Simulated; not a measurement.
# Ca2Au2Rh2, PBEsol: a self-consistent calculation at fixed positions

Program: an electronic-structure code (development build), plane waves with its own PAW datasets. The cell is a known structure type with other elements put in, then strained and with its atoms displaced. It was generated, and needn't be a real material.

## Input

Lengths are in Å, energies in eV and positions fractional. Keys for the starting density, mixing and convergence are left out.

```yaml
crystal:
  lattice:
    - [4.195344, 0.110518, -0.018603]
    - [-2.00196, 3.631432, 0.124105]
    - [-0.030572, 0.217855, 6.951642]
  atoms:
    - { symbol: Ca, position: [0.990073, 0.987181, 0.943955] }
    - { symbol: Ca, position: [0.988085, 0.028139, 0.447488] }
    - { symbol: Au, position: [0.362233, 0.722034, 0.248083] }
    - { symbol: Au, position: [0.657796, 0.342435, 0.752211] }
    - { symbol: Rh, position: [0.31224, 0.705362, 0.645006] }
    - { symbol: Rh, position: [0.676174, 0.294923, 0.170236] }
kpoints:
  mp_grid: { grid: [5, 5, 3], shift: [0.5, 0.5, 0.5] }
magnetization:
  spin_polarized: false
scf:
  occupations: { method: fermi_dirac }
  lower_state_search: "off"
hamiltonian:
  pseudopotentials: { kind: paw }
  xc: pbesol
basis:
  ecutwfc: 420
```

## Result

- Free energy: -42278.1805 eV per cell, -7046.3634 eV per atom (its zero depends on the PAW datasets)
- Energy extrapolated to zero smearing: -42278.1147 eV per cell
- Valence electrons: 92
- k-points at the start of the run: 38
- Spin: not polarised

Electrons near each atom are the smooth valence density's integral over a sphere (radii in Å: Ca 1.40, Au 1.40, Rh 1.40). The spheres may overlap, only waves up to 11 Å⁻¹ are summed, and the values aren't ionic charges.

| Atom | Electrons |
|---|---|
| Ca 1 | 8.74 |
| Ca 2 | 8.82 |
| Au 3 | 18.38 |
| Au 4 | 18.13 |
| Rh 5 | 16.45 |
| Rh 6 | 16.71 |

Long-wave Fourier components of the smooth valence density, as its integral over the cell times exp(-iG·r), in electrons:

| h k l | d, Å | Re | Im |
|---|---|---|---|
| 0 0 1 | 6.941 | -1.69 | -1.14 |
| 1 0 0 | 3.727 | -13.5 | 1.58 |
| 0 1 0 | 3.677 | -3.70 | 1.36 |
| 1 -1 0 | 3.561 | -19.7 | -1.14 |
| 0 0 2 | 3.471 | -25.8 | -13.6 |
| 0 1 1 | 3.337 | 4.28 | -15.1 |
| 1 0 1 | 3.314 | -2.69 | 14.0 |
| 1 0 -1 | 3.254 | 2.57 | 8.94 |
| 1 -1 -1 | 3.221 | -7.74 | -12.9 |
| 0 1 -1 | 3.168 | -3.47 | -6.23 |
| 1 -1 1 | 3.118 | 10.2 | -5.97 |
| 0 1 2 | 2.607 | 18.9 | 11.5 |
| 1 0 2 | 2.568 | 20.3 | 10.4 |
| 1 -1 -2 | 2.537 | 22.8 | -14.3 |

This state isn't known to be the ground state.
